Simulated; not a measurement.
# Li2P2H4O4, PBEsol: a self-consistent calculation at fixed positions

Program: an electronic-structure code (development build), plane waves with its own PAW datasets. The cell is a known structure type with other elements put in, at an estimated volume, with no exact symmetry. It was generated, and needn't be a real material.

## Input

Lengths are in Å, energies in eV and positions fractional. Keys for the starting density, mixing and convergence are left out.

```yaml
crystal:
  lattice:
    - [0.01486661, 5.17251353, -0.06028635]
    - [4.80994517, -2.57316257, 0.04012375]
    - [2.09796144, 0.07627653, -6.64774448]
  atoms:
    - { symbol: Li, position: [0.274025, 0.008701, 0.993243] }
    - { symbol: Li, position: [0.734783, 0.989971, 0.99472] }
    - { symbol: P, position: [0.810751, 0.613513, 0.727342] }
    - { symbol: P, position: [0.198363, 0.381012, 0.271907] }
    - { symbol: H, position: [0.678402, 0.695042, 0.565129] }
    - { symbol: H, position: [0.988866, 0.337531, 0.419648] }
    - { symbol: H, position: [0.351408, 0.336913, 0.420589] }
    - { symbol: H, position: [0.0339, 0.686559, 0.591122] }
    - { symbol: O, position: [0.910193, 0.828211, 0.871172] }
    - { symbol: O, position: [0.078069, 0.172371, 0.14657] }
    - { symbol: O, position: [0.651279, 0.28535, 0.850843] }
    - { symbol: O, position: [0.361584, 0.709611, 0.163848] }
kpoints:
  mp_grid: { grid: [4, 4, 3], shift: [0.0, 0.0, 0.5] }
magnetization:
  spin_polarized: false
scf:
  occupations: { method: fermi_dirac }
hamiltonian:
  pseudopotentials: { kind: paw }
  xc: pbesol
basis:
  ecutwfc: 420
```

## Result

- Free energy: -4197.1495 eV per cell, -349.7625 eV per atom (its zero depends on the PAW datasets)
- Energy extrapolated to zero smearing: -4197.1495 eV per cell
- Valence electrons: 44
- k-points at the start of the run: 26
- Spin: not polarised

Electrons near each atom are the smooth valence density's integral over a sphere (radii in Å: Li 1.40, P 1.39, H 0.66, O 0.95). The spheres may overlap, only waves up to 11 Å⁻¹ are summed, and the values aren't ionic charges.

| Atom | Electrons |
|---|---|
| Li 1 | 3.50 |
| Li 2 | 3.78 |
| P 3 | 7.04 |
| P 4 | 7.76 |
| H 5 | 0.75 |
| H 6 | 0.81 |
| H 7 | 0.80 |
| H 8 | 0.84 |
| O 9 | 5.75 |
| O 10 | 5.85 |
| O 11 | 5.84 |
| O 12 | 5.86 |

Long-wave Fourier components of the smooth valence density, as its integral over the cell times exp(-iG·r), in electrons:

| h k l | d, Å | Re | Im |
|---|---|---|---|
| 0 0 1 | 6.651 | 14.7 | -0.59 |
| 0 1 0 | 4.597 | 1.20 | 0.02 |
| 1 -1 0 | 4.510 | 5.01 | 0.70 |
| 1 0 0 | 4.505 | 5.00 | 0.53 |
| 0 1 1 | 4.456 | 4.53 | 0.25 |
| 1 0 1 | 4.055 | -15.3 | 1.16 |
| 1 -1 -1 | 3.975 | -15.3 | 0.53 |
| 1 -1 1 | 3.530 | 15.9 | -0.74 |
| 1 0 -1 | 3.472 | 15.4 | 0.68 |
| 0 1 -1 | 3.343 | 9.69 | -0.34 |
| 0 0 2 | 3.325 | -3.49 | 0.84 |
| 0 1 2 | 3.184 | 8.99 | 0.53 |
| 1 0 2 | 2.917 | -9.45 | 0.91 |
| 1 -1 -2 | 2.856 | -8.90 | -0.99 |

This state isn't known to be the ground state.
